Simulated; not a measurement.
# Yb2N4H8, r2SCAN: a self-consistent calculation at fixed positions

Program: an electronic-structure code (development build), plane waves with its own PAW datasets. The cell is strained, with displaced atoms. It was generated, and needn't be a real material.

## Input

Lengths are in Å, energies in eV and positions fractional. Keys for the starting density, mixing and convergence are left out.

```yaml
crystal:
  lattice:
    - [-0.011001, 5.292897, 0.012877]
    - [5.324699, -0.011001, -0.01089]
    - [2.667761, 2.628045, -5.312789]
  atoms:
    - { symbol: Yb, position: [0.000864, 0.989645, 0.988317] }
    - { symbol: Yb, position: [0.747176, 0.238834, 0.512189] }
    - { symbol: "N", position: [0.246665, 0.244371, 0.510921] }
    - { symbol: "N", position: [0.002381, 0.498768, 0.00182] }
    - { symbol: "N", position: [0.500959, 0.99062, 0.997514] }
    - { symbol: "N", position: [0.742614, 0.765689, 0.509141] }
    - { symbol: H, position: [0.306717, 0.460003, 0.381645] }
    - { symbol: H, position: [0.213031, 0.553521, 0.890895] }
    - { symbol: H, position: [0.306853, 0.154685, 0.40817] }
    - { symbol: H, position: [0.918207, 0.574678, 0.871537] }
    - { symbol: H, position: [0.458226, 0.090202, 0.100826] }
    - { symbol: H, position: [0.515328, 0.663797, 0.636662] }
    - { symbol: H, position: [0.458048, 0.785102, 0.133692] }
    - { symbol: H, position: [0.849415, 0.693699, 0.603454] }
kpoints:
  mp_grid: { grid: [4, 4, 4], shift: [0.0, 0.0, 0.5] }
magnetization:
  spin_polarized: false
scf:
  occupations: { method: fermi_dirac, width: 0.0898 }
  lower_state_search: standard
hamiltonian:
  pseudopotentials: { kind: paw }
  xc: r2scan
basis:
  ecutwfc: 500
```

## Result

- Free energy: -29286.3428 eV per cell, -2091.8816 eV per atom (its zero depends on the PAW datasets)
- Energy extrapolated to zero smearing: -29286.2886 eV per cell
- Valence electrons: 76
- k-points at the start of the run: 32
- Spin: not polarised

Electrons near each atom are the smooth valence density's integral over a sphere (radii in Å: Yb 1.40, N 1.02, H 0.66). The spheres may overlap, only waves up to 11 Å⁻¹ are summed, and the values aren't ionic charges.

| Atom | Electrons |
|---|---|
| Yb 1 | 22.00 |
| Yb 2 | 22.00 |
| N 3 | 5.32 |
| N 4 | 5.22 |
| N 5 | 5.29 |
| N 6 | 5.20 |
| H 7 | 0.91 |
| H 8 | 0.99 |
| H 9 | 1.15 |
| H 10 | 0.92 |
| H 11 | 1.05 |
| H 12 | 0.81 |
| H 13 | 0.94 |
| H 14 | 1.08 |

Long-wave Fourier components of the smooth valence density, as its integral over the cell times exp(-iG·r), in electrons:

| h k l | d, Å | Re | Im |
|---|---|---|---|
| 0 0 1 | 5.314 | -0.03 | 3.85 |
| 0 1 1 | 4.768 | 18.3 | 22.0 |
| 0 1 0 | 4.753 | 20.6 | -17.1 |
| 1 0 0 | 4.747 | 18.2 | 18.5 |
| 1 0 1 | 4.729 | 17.8 | -17.4 |
| 1 -1 0 | 3.762 | -0.01 | 0.69 |
| 1 1 1 | 3.746 | -0.30 | 1.67 |
| 1 -1 -1 | 3.079 | 16.8 | -2.49 |
| 1 1 0 | 3.062 | 17.1 | 2.49 |
| 1 -1 1 | 3.061 | 17.0 | -1.60 |
| 1 1 2 | 3.061 | 16.4 | 3.19 |
| 0 1 2 | 2.955 | 16.5 | -14.3 |
| 1 0 -1 | 2.951 | 19.0 | -18.7 |
| 0 1 -1 | 2.944 | 14.7 | 17.5 |

This state isn't known to be the ground state.
